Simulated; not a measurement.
# Cu2O4Cr2, r2SCAN: a self-consistent calculation at fixed positions

Program: an electronic-structure code (development build), plane waves with its own PAW datasets. The cell is strained, with displaced atoms. It was generated, and needn't be a real material. It carries a charge of +1 e.

## Input

Lengths are in Å, energies in eV and positions fractional. Keys for the starting density, mixing and convergence are left out.

```yaml
crystal:
  lattice:
    - [2.975278, 0.083031, -0.020235]
    - [-1.415732, 2.5602, -0.014198]
    - [-0.077565, -0.107626, 11.31957]
  atoms:
    - { symbol: Cu, position: [0.318917, 0.649826, 0.241304] }
    - { symbol: Cu, position: [0.68005, 0.347335, 0.744012] }
    - { symbol: O, position: [0.351281, 0.696025, 0.089506] }
    - { symbol: O, position: [0.655588, 0.329392, 0.58596] }
    - { symbol: O, position: [0.334507, 0.638168, 0.415814] }
    - { symbol: O, position: [0.703097, 0.33757, 0.920692] }
    - { symbol: Cr, position: [0.008734, 0.005642, 0.99231] }
    - { symbol: Cr, position: [0.006891, 0.999644, 0.502185] }
kpoints:
  mp_grid: { grid: [7, 7, 2], shift: [0.0, 0.5, 0.5] }
magnetization:
  spin_polarized: false
scf:
  occupations: { method: fermi_dirac }
  lower_state_search: "off"
hamiltonian:
  pseudopotentials: { kind: paw }
  xc: r2scan
total_charge: 1
basis:
  ecutwfc: 500
```

## Result

- Free energy: -22312.5238 eV per cell, -2789.0655 eV per atom (its zero depends on the PAW datasets)
- Energy extrapolated to zero smearing: -22312.3396 eV per cell
- Valence electrons: 89
- k-points at the start of the run: 49
- Spin: not polarised

Electrons near each atom are the smooth valence density's integral over a sphere (radii in Å: Cu 1.40, O 0.95, Cr 1.40). The spheres may overlap, only waves up to 11 Å⁻¹ are summed, and the values aren't ionic charges.

| Atom | Electrons |
|---|---|
| Cu 1 | 18.90 |
| Cu 2 | 18.71 |
| O 3 | 5.76 |
| O 4 | 5.79 |
| O 5 | 5.71 |
| O 6 | 5.79 |
| Cr 7 | 14.23 |
| Cr 8 | 14.05 |

Long-wave Fourier components of the smooth valence density, as the integral over the cell of the density times exp(-iG·r), in electrons:

| h k l | d, Å | Re | Im |
|---|---|---|---|
| 0 0 1 | 11.317 | 0.32 | 0.56 |
| 0 0 2 | 5.659 | 0.29 | -2.80 |
| 0 0 3 | 3.772 | -0.77 | 1.80 |
| 0 0 4 | 2.829 | 36.3 | 7.12 |
| 1 0 0 | 2.643 | -2.56 | -0.35 |
| 0 1 0 | 2.598 | -6.95 | -0.54 |
| 1 0 -1 | 2.586 | 31.9 | -1.46 |
| 1 0 1 | 2.562 | -30.6 | 0.57 |
| 0 1 -1 | 2.543 | -27.8 | 0.55 |
| 0 1 1 | 2.522 | 29.2 | 1.99 |
| 1 -1 0 | 2.520 | -4.62 | 0.05 |
| 1 -1 -1 | 2.461 | -30.9 | 1.21 |
| 1 -1 1 | 2.459 | 27.8 | 1.25 |
| 1 0 -2 | 2.414 | 23.7 | -3.12 |

This state isn't known to be the ground state. Spin polarisation was switched off, and a magnetic state may lie much lower.
